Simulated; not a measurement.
# Mn3Ge4Mg4, PBE: a self-consistent calculation at fixed positions

Program: an electronic-structure code (development build), plane waves with its own PAW datasets. The cell is a crystal's, with a point defect. It was generated, and needn't be a real material.

## Input

Lengths are in Å, energies in eV and positions fractional. Keys for the starting density, mixing and convergence are left out.

```yaml
crystal:
  lattice:
    - [8.160407, 0.008734, -0.014631]
    - [0.004367, 4.076851, -0.002157]
    - [-0.012073, -0.00356, 6.724361]
  atoms:
    - { symbol: Mn, position: [0.336296, 0.258426, 0.52826] }
    - { symbol: Mn, position: [0.879589, 0.237747, 0.493929] }
    - { symbol: Mn, position: [0.115874, 0.761839, 0.487391] }
    - { symbol: Ge, position: [0.139667, 0.229445, 0.756863] }
    - { symbol: Ge, position: [0.654816, 0.242642, 0.723723] }
    - { symbol: Ge, position: [0.375104, 0.758576, 0.228165] }
    - { symbol: Ge, position: [0.883121, 0.704538, 0.251756] }
    - { symbol: Mg, position: [0.118112, 0.263939, 0.172335] }
    - { symbol: Mg, position: [0.608303, 0.252702, 0.159937] }
    - { symbol: Mg, position: [0.366378, 0.747866, 0.816304] }
    - { symbol: Mg, position: [0.879044, 0.714911, 0.81786] }
kpoints:
  mp_grid: { grid: [3, 5, 3], shift: [0.0, 0.0, 0.0] }
magnetization:
  spin_polarized: false
scf:
  occupations: { method: fermi_dirac }
  lower_state_search: "off"
hamiltonian:
  pseudopotentials: { kind: paw }
  xc: pbe
basis:
  ecutwfc: 420
```

## Result

- Free energy: -36569.3234 eV per cell, -3324.4839 eV per atom (its zero depends on the PAW datasets)
- Energy extrapolated to zero smearing: -36569.0949 eV per cell
- Valence electrons: 141
- k-points at the start of the run: 23
- Spin: not polarised

Electrons near each atom are the smooth valence density's integral over a sphere (radii in Å: Mn 1.40, Ge 1.40, Mg 1.40). The spheres may overlap, only waves up to 11 Å⁻¹ are summed, and the values aren't ionic charges.

| Atom | Electrons |
|---|---|
| Mn 1 | 14.39 |
| Mn 2 | 14.38 |
| Mn 3 | 14.41 |
| Ge 4 | 13.14 |
| Ge 5 | 12.83 |
| Ge 6 | 12.81 |
| Ge 7 | 12.97 |
| Mg 8 | 8.93 |
| Mg 9 | 8.75 |
| Mg 10 | 8.91 |
| Mg 11 | 8.87 |

Long-wave Fourier components of the smooth valence density, as its integral over the cell times exp(-iG·r), in electrons:

| h k l | d, Å | Re | Im |
|---|---|---|---|
| 1 0 0 | 8.160 | 15.2 | -12.5 |
| 0 0 1 | 6.724 | -24.7 | 1.64 |
| 1 0 -1 | 5.199 | -13.4 | 8.83 |
| 1 0 1 | 5.180 | -12.2 | 6.06 |
| 2 0 0 | 4.080 | -6.76 | 11.8 |
| 0 1 0 | 4.077 | -2.11 | -12.6 |
| 1 1 0 | 3.650 | 5.20 | 2.80 |
| 1 -1 0 | 3.644 | -9.20 | -9.30 |
| 2 0 -1 | 3.494 | -7.11 | 1.52 |
| 0 1 -1 | 3.488 | -19.2 | 9.11 |
| 0 1 1 | 3.485 | 15.0 | 15.3 |
| 2 0 1 | 3.483 | 16.7 | -18.9 |
| 0 0 2 | 3.362 | -24.9 | -8.10 |
| 1 1 -1 | 3.211 | -7.34 | -8.90 |

This state isn't known to be the ground state.
